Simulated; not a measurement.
# Se8Hg2In4S, PBE: a self-consistent calculation at fixed positions

Program: an electronic-structure code (development build), plane waves with its own PAW datasets. The cell is a crystal's, with a point defect. It was generated, and needn't be a real material.

## Input

Lengths are in Å, energies in eV and positions fractional. Keys for the starting density, mixing and convergence are left out.

```yaml
crystal:
  lattice:
    - [-2.924535, 2.910982, 5.992729]
    - [5.840273, 0.005597, -0.007032]
    - [2.935729, 8.688179, -5.965394]
  atoms:
    - { symbol: Se, position: [0.310778, 0.380957, 0.046421] }
    - { symbol: Se, position: [0.829277, 0.433291, 0.542192] }
    - { symbol: Se, position: [0.146617, 0.098339, 0.423902] }
    - { symbol: Se, position: [0.650331, 0.064299, 0.928016] }
    - { symbol: Se, position: [0.089647, 0.848268, 0.814566] }
    - { symbol: Se, position: [0.594363, 0.875528, 0.316541] }
    - { symbol: Se, position: [0.418053, 0.648912, 0.694105] }
    - { symbol: Se, position: [0.938209, 0.641257, 0.21382] }
    - { symbol: Hg, position: [0.998, 0.993717, 0.990575] }
    - { symbol: Hg, position: [0.492142, 0.988602, 0.506354] }
    - { symbol: In, position: [0.118578, 0.236647, 0.637258] }
    - { symbol: In, position: [0.61345, 0.227728, 0.12795] }
    - { symbol: In, position: [0.245272, 0.481898, 0.262676] }
    - { symbol: In, position: [0.724626, 0.49539, 0.742299] }
    - { symbol: S, position: [0.629848, 0.666508, 0.927102] }
kpoints:
  mp_grid: { grid: [3, 4, 2], shift: [0.5, 0.5, 0.0] }
magnetization:
  spin_polarized: false
scf:
  occupations: { method: fermi_dirac }
  lower_state_search: "off"
hamiltonian:
  pseudopotentials: { kind: paw }
  xc: pbe
basis:
  ecutwfc: 420
```

## Result

- Free energy: -94675.3434 eV per cell, -6311.6896 eV per atom (its zero depends on the PAW datasets)
- Energy extrapolated to zero smearing: -94675.2776 eV per cell
- Valence electrons: 226
- k-points at the start of the run: 12
- Spin: not polarised

Electrons near each atom are the smooth valence density's integral over a sphere (radii in Å: Se 1.40, Hg 1.40, In 1.40, S 1.32). The spheres may overlap, only waves up to 11 Å⁻¹ are summed, and the values aren't ionic charges.

| Atom | Electrons |
|---|---|
| Se 1 | 15.04 |
| Se 2 | 14.93 |
| Se 3 | 15.04 |
| Se 4 | 15.11 |
| Se 5 | 15.03 |
| Se 6 | 15.04 |
| Se 7 | 15.13 |
| Se 8 | 14.93 |
| Hg 9 | 18.70 |
| Hg 10 | 18.64 |
| In 11 | 11.48 |
| In 12 | 11.50 |
| In 13 | 11.50 |
| In 14 | 11.46 |
| S 15 | 5.38 |

Long-wave Fourier components of the smooth valence density, as its integral over the cell times exp(-iG·r), in electrons:

| h k l | d, Å | Re | Im |
|---|---|---|---|
| 0 0 1 | 10.418 | 1.98 | 3.58 |
| 1 0 0 | 6.587 | -2.15 | 0.78 |
| 1 0 -1 | 5.982 | 14.5 | 5.56 |
| 1 -1 -1 | 5.253 | 18.9 | -9.64 |
| 0 1 0 | 5.243 | 14.9 | -1.94 |
| 1 0 1 | 5.228 | 7.30 | 8.72 |
| 0 0 2 | 5.209 | 11.7 | -2.95 |
| 0 1 1 | 5.100 | -2.56 | -0.23 |
| 1 -1 0 | 5.097 | 4.99 | 1.75 |
| 1 0 -2 | 4.417 | 0.45 | -0.67 |
| 1 -1 -2 | 4.368 | 7.31 | -4.79 |
| 0 1 -1 | 4.355 | 9.28 | 0.84 |
| 0 1 2 | 4.119 | 23.0 | 3.45 |
| 1 -1 1 | 4.111 | 31.8 | 0.33 |

This state isn't known to be the ground state.
